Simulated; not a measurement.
# PrBr2, PBE0: a self-consistent calculation at fixed positions

Program: an electronic-structure code (development build), plane waves with its own PAW datasets. The system is an isolated atom, molecule or cluster in a periodic box.

## Input

Lengths are in Å, energies in eV and positions fractional. Keys for the starting density, mixing and convergence are left out.

```yaml
crystal:
  lattice:
    - [12.081904, 0.0, 0.0]
    - [0.0, 12.081904, 0.0]
    - [0.0, 0.0, 12.081904]
  atoms:
    - { symbol: Pr, position: [0.5, 0.5, 0.5], spin: 2 }
    - { symbol: Br, position: [0.700951089, 0.5, 0.639405904] }
    - { symbol: Br, position: [0.299048911, 0.5, 0.639405904] }
kpoints:
  mp_grid: { grid: [1, 1, 1], shift: [0, 0, 0] }
magnetization:
  spin_polarized: true
scf:
  occupations: { method: cold, width: 0.1528 }
hamiltonian:
  pseudopotentials: { kind: paw }
  xc: pbe0
basis:
  ecutwfc: 420
```

## Result

- Free energy: -12509.3787 eV per cell, -4169.7929 eV per atom (its zero depends on the PAW datasets)
- Energy extrapolated to zero smearing: -12509.3787 eV per cell
- Valence electrons: 27
- k-points at the start of the run: 1
- Spin: collinear
- Total spin moment of the cell: about 3.0 μB

Electrons near each atom are the smooth valence density's integral over a sphere (radii in Å: Pr 1.40, Br 1.40). The spheres may overlap, only waves up to 11 Å⁻¹ are summed, and the values aren't ionic charges. The spin moments are the program's own, from other spheres that don't overlap.

| Atom | Electrons | Spin moment, μB |
|---|---|---|
| Pr 1 | 10.52 | 2.85 |
| Br 2 | 6.06 | -0.02 |
| Br 3 | 6.06 | -0.02 |

Long-wave Fourier components of the smooth valence density, as its integral over the cell times exp(-iG·r), in electrons:

| h k l | d, Å | Re | Im |
|---|---|---|---|
| 0 0 1 | 12.082 | -20.5 | 10.9 |
| 0 1 0 | 12.082 | -25.6 | 0.00 |
| 1 0 0 | 12.082 | -15.7 | 0.00 |
| 0 1 1 | 8.543 | 19.5 | -10.3 |
| 0 1 -1 | 8.543 | 19.5 | 10.3 |
| 1 0 1 | 8.543 | 13.4 | -3.25 |
| 1 0 -1 | 8.543 | 13.4 | 3.25 |
| 1 1 0 | 8.543 | 15.0 | 0.00 |
| 1 -1 0 | 8.543 | 15.0 | 0.00 |
| 1 1 1 | 6.976 | -12.8 | 3.04 |
| 1 1 -1 | 6.976 | -12.8 | -3.04 |
| 1 -1 1 | 6.976 | -12.8 | 3.04 |
| 1 -1 -1 | 6.976 | -12.8 | -3.04 |
| 0 0 2 | 6.041 | 7.94 | -11.7 |

A later search on this cell and these settings reached a state 17 meV per atom lower, so the state above isn't the ground state.
